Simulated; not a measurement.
# CsHf, HSE06: a self-consistent calculation at fixed positions

Program: an electronic-structure code (development build), plane waves with its own PAW datasets. The cell is a known structure type with other elements put in, at an estimated volume. It was generated, and needn't be a real material.

## Input

Lengths are in Å, energies in eV and positions fractional. Keys for the starting density, mixing and convergence are left out.

```yaml
crystal:
  lattice:
    - [0.0, 3.262017, 3.262017]
    - [3.262017, 0.0, 3.262017]
    - [3.262017, 3.262017, 0.0]
  atoms:
    - { symbol: Cs, position: [0.0, 0.0, 0.0] }
    - { symbol: Hf, position: [0.5, 0.5, 0.5] }
kpoints:
  mp_grid: { grid: [3, 3, 3], shift: [0, 0, 0] }
magnetization:
  spin_polarized: false
scf:
  occupations: { method: methfessel_paxton, width: 0.0225 }
hamiltonian:
  pseudopotentials: { kind: paw }
  xc: hse06
basis:
  ecutwfc: 420
```

## Result

The hybrid ran on the mesh above. Its free energy and density were then corrected to a 5×5×5 mesh, by adding the change that a PBE run showed between the two meshes.

- Free energy: -21391.3481 eV per cell, -10695.6740 eV per atom (its zero depends on the PAW datasets)
- Valence electrons: 35
- k-points at the start of the run: 4
- Spin: not polarised

Electrons near each atom are the smooth valence density's integral over a sphere (radii in Å: Cs 1.40, Hf 1.40). The spheres may overlap, only waves up to 11 Å⁻¹ are summed, and the values aren't ionic charges.

| Atom | Electrons |
|---|---|
| Cs 1 | 6.80 |
| Hf 2 | 23.70 |

Long-wave Fourier components of the smooth valence density, as its integral over the cell times exp(-iG·r), in electrons:

| h k l | d, Å | Re | Im |
|---|---|---|---|
| 0 0 1 | 3.767 | -15.3 | 0.00 |
| 0 1 0 | 3.767 | -15.3 | 0.00 |
| 1 0 0 | 3.767 | -15.3 | 0.00 |
| 1 1 1 | 3.767 | -15.3 | 0.00 |
| 0 1 1 | 3.262 | 21.5 | 0.00 |
| 1 0 1 | 3.262 | 21.5 | 0.00 |
| 1 1 0 | 3.262 | 21.5 | 0.00 |
| 0 1 -1 | 2.307 | 15.5 | 0.00 |
| 1 0 -1 | 2.307 | 15.5 | 0.00 |
| 1 1 2 | 2.307 | 15.5 | 0.00 |
| 1 2 1 | 2.307 | 15.5 | 0.00 |
| 1 -1 0 | 2.307 | 15.5 | 0.00 |
| 2 1 1 | 2.307 | 15.5 | 0.00 |
| 1 1 -1 | 1.967 | -11.4 | 0.00 |

This state isn't known to be the ground state.
